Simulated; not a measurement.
# Ba2CaTeI5, r2SCAN: a self-consistent calculation at fixed positions

Program: an electronic-structure code (development build), plane waves with its own PAW datasets. The cell is a crystal's, with a point defect. It was generated, and needn't be a real material.

## Input

Lengths are in Å, energies in eV and positions fractional. Keys for the starting density, mixing and convergence are left out.

```yaml
crystal:
  lattice:
    - [0.088427, 5.313286, 5.391631]
    - [5.405014, -0.017848, 5.497907]
    - [5.308876, 5.323423, 0.07829]
  atoms:
    - { symbol: Ba, position: [0.21594, 0.266044, 0.283294] }
    - { symbol: Ba, position: [0.765177, 0.730718, 0.765326] }
    - { symbol: Ca, position: [0.987838, 0.991338, 0.055019] }
    - { symbol: Te, position: [0.489489, 0.482902, 0.506143] }
    - { symbol: I, position: [0.723684, 0.279177, 0.2701] }
    - { symbol: I, position: [0.291659, 0.7335, 0.245205] }
    - { symbol: I, position: [0.286757, 0.704025, 0.743046] }
    - { symbol: I, position: [0.247535, 0.254709, 0.721477] }
    - { symbol: I, position: [0.694908, 0.753958, 0.262944] }
kpoints:
  mp_grid: { grid: [3, 3, 3], shift: [0.0, 0.5, 0.5] }
magnetization:
  spin_polarized: false
scf:
  occupations: { method: fermi_dirac, width: 0.0971 }
  lower_state_search: "off"
hamiltonian:
  pseudopotentials: { kind: paw }
  xc: r2scan
basis:
  ecutwfc: 500
```

## Result

- Free energy: -58381.7813 eV per cell, -6486.8646 eV per atom (its zero depends on the PAW datasets)
- Energy extrapolated to zero smearing: -58381.6768 eV per cell
- Valence electrons: 131
- k-points at the start of the run: 14
- Spin: not polarised

Electrons near each atom are the smooth valence density's integral over a sphere (radii in Å: Ba 1.40, Ca 1.40, Te 1.40, I 1.40). The spheres may overlap, only waves up to 11 Å⁻¹ are summed, and the values aren't ionic charges.

| Atom | Electrons |
|---|---|
| Ba 1 | 7.34 |
| Ba 2 | 7.34 |
| Ca 3 | 8.78 |
| Te 4 | 15.08 |
| I 5 | 15.49 |
| I 6 | 15.47 |
| I 7 | 15.34 |
| I 8 | 15.34 |
| I 9 | 15.33 |

Long-wave Fourier components of the smooth valence density, as its integral over the cell times exp(-iG·r), in electrons:

| h k l | d, Å | Re | Im |
|---|---|---|---|
| 0 1 0 | 6.259 | -15.5 | 13.3 |
| 1 1 1 | 6.232 | -11.8 | -18.4 |
| 0 0 1 | 6.112 | -12.5 | -16.9 |
| 1 0 0 | 6.097 | -17.5 | -14.9 |
| 1 1 0 | 5.403 | 22.3 | -3.58 |
| 1 0 1 | 5.327 | 49.3 | 7.06 |
| 0 1 1 | 5.310 | 23.2 | 2.72 |
| 1 2 1 | 3.854 | -7.02 | -4.34 |
| 0 1 -1 | 3.803 | 14.4 | 9.19 |
| 2 1 1 | 3.784 | 17.8 | -4.70 |
| 1 -1 0 | 3.763 | 17.2 | 11.0 |
| 1 1 2 | 3.759 | 13.6 | 3.70 |
| 1 0 -1 | 3.724 | -7.96 | -0.80 |
| 1 2 0 | 3.285 | -4.89 | 9.19 |

This state isn't known to be the ground state.
